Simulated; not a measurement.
# F18Ti3Rb6K3, PBE: a self-consistent calculation at fixed positions

Program: an electronic-structure code (development build), plane waves with its own PAW datasets. The cell is a slab in vacuum. It was generated, and needn't be a real material.

## Input

Lengths are in Å, energies in eV and positions fractional. Keys for the starting density, mixing and convergence are left out.

```yaml
crystal:
  lattice:
    - [6.576278, 0.0, 0.0]
    - [0.05238, -9.135043, 0.0]
    - [0.0, 0.0, 25.43167434]
  atoms:
    - { symbol: F, position: [0.629301, 0.410803, 0.41896994] }
    - { symbol: F, position: [0.121511, 0.90186, 0.53280052] }
    - { symbol: F, position: [0.652305, 0.407935, 0.66577112] }
    - { symbol: F, position: [0.092179, 0.89369, 0.39584358] }
    - { symbol: F, position: [0.613644, 0.406692, 0.52077526] }
    - { symbol: F, position: [0.138605, 0.908906, 0.65020963] }
    - { symbol: F, position: [0.695203, 0.897067, 0.38814464] }
    - { symbol: F, position: [0.158394, 0.408183, 0.52752929] }
    - { symbol: F, position: [0.680271, 0.923804, 0.65122078] }
    - { symbol: F, position: [0.191426, 0.414679, 0.40723997] }
    - { symbol: F, position: [0.701083, 0.925476, 0.54031272] }
    - { symbol: F, position: [0.215492, 0.405602, 0.66274406] }
    - { symbol: F, position: [0.895657, 0.132263, 0.34225344] }
    - { symbol: F, position: [0.366571, 0.640096, 0.46894565] }
    - { symbol: F, position: [0.893964, 0.112056, 0.58643297] }
    - { symbol: F, position: [0.888078, 0.690682, 0.342267] }
    - { symbol: F, position: [0.418016, 0.182749, 0.46194022] }
    - { symbol: F, position: [0.904216, 0.692882, 0.59385578] }
    - { symbol: Ti, position: [0.901027, 0.886262, 0.33581544] }
    - { symbol: Ti, position: [0.420561, 0.398413, 0.46671984] }
    - { symbol: Ti, position: [0.8876, 0.908946, 0.58572748] }
    - { symbol: Rb, position: [0.405865, 0.142142, 0.33686729] }
    - { symbol: Rb, position: [0.912797, 0.640643, 0.47128318] }
    - { symbol: Rb, position: [0.426496, 0.177885, 0.58743374] }
    - { symbol: Rb, position: [0.403105, 0.645249, 0.3433835] }
    - { symbol: Rb, position: [0.885454, 0.146503, 0.46176864] }
    - { symbol: Rb, position: [0.403364, 0.651306, 0.58851592] }
    - { symbol: K, position: [0.872365, 0.410231, 0.33422888] }
    - { symbol: K, position: [0.38827, 0.916161, 0.46033212] }
    - { symbol: K, position: [0.892566, 0.408131, 0.58930122] }
kpoints:
  mp_grid: { grid: [3, 2, 1], shift: [0.5, 0.5, 0.0] }
magnetization:
  spin_polarized: false
scf:
  occupations: { method: fermi_dirac }
  lower_state_search: "off"
hamiltonian:
  pseudopotentials: { kind: paw }
  xc: pbe
efield:
  axis: 3
  dipole_correction: true
basis:
  ecutwfc: 420
```

## Result

- Free energy: -46293.5521 eV per cell, -1543.1184 eV per atom (its zero depends on the PAW datasets)
- Energy extrapolated to zero smearing: -46293.1431 eV per cell
- Valence electrons: 243
- k-points at the start of the run: 3
- Spin: not polarised

Electrons near each atom are the smooth valence density's integral over a sphere (radii in Å: F 0.96, Ti 1.40, Rb 1.40, K 1.40). The spheres may overlap, only waves up to 11 Å⁻¹ are summed, and the values aren't ionic charges.

| Atom | Electrons |
|---|---|
| F 1 | 6.74 |
| F 2 | 6.69 |
| F 3 | 6.50 |
| F 4 | 6.70 |
| F 5 | 6.72 |
| F 6 | 6.56 |
| F 7 | 6.72 |
| F 8 | 6.66 |
| F 9 | 6.56 |
| F 10 | 6.67 |
| F 11 | 6.80 |
| F 12 | 6.49 |
| F 13 | 6.66 |
| F 14 | 6.67 |
| F 15 | 6.71 |
| F 16 | 6.75 |
| F 17 | 6.71 |
| F 18 | 6.67 |
| Ti 19 | 11.45 |
| Ti 20 | 11.45 |
| Ti 21 | 11.92 |
| Rb 22 | 7.43 |
| Rb 23 | 7.44 |
| Rb 24 | 7.43 |
| Rb 25 | 7.44 |
| Rb 26 | 7.44 |
| Rb 27 | 7.43 |
| K 28 | 7.84 |
| K 29 | 7.89 |
| K 30 | 7.91 |

Long-wave Fourier components of the smooth valence density, as the integral over the cell of the density times exp(-iG·r), in electrons:

| h k l | d, Å | Re | Im |
|---|---|---|---|
| 0 0 1 | 25.432 | -189 | -15.2 |
| 0 0 2 | 12.716 | 69.7 | 11.6 |
| 0 1 0 | 9.135 | 4.06 | 3.59 |
| 0 1 1 | 8.597 | 1.49 | -2.89 |
| 0 1 -1 | 8.597 | -4.19 | 0.30 |
| 0 0 3 | 8.477 | 25.6 | 6.95 |
| 0 1 2 | 7.419 | -5.58 | -7.14 |
| 0 1 -2 | 7.419 | -5.01 | -1.54 |
| 1 0 0 | 6.576 | 12.6 | 15.5 |
| 1 0 1 | 6.367 | -3.10 | -10.2 |
| 1 0 -1 | 6.367 | -7.47 | -5.48 |
| 0 0 4 | 6.358 | -45.1 | -19.4 |
| 0 1 3 | 6.214 | 5.27 | 21.8 |
| 0 1 -3 | 6.214 | 19.2 | -1.50 |

This state isn't known to be the ground state.
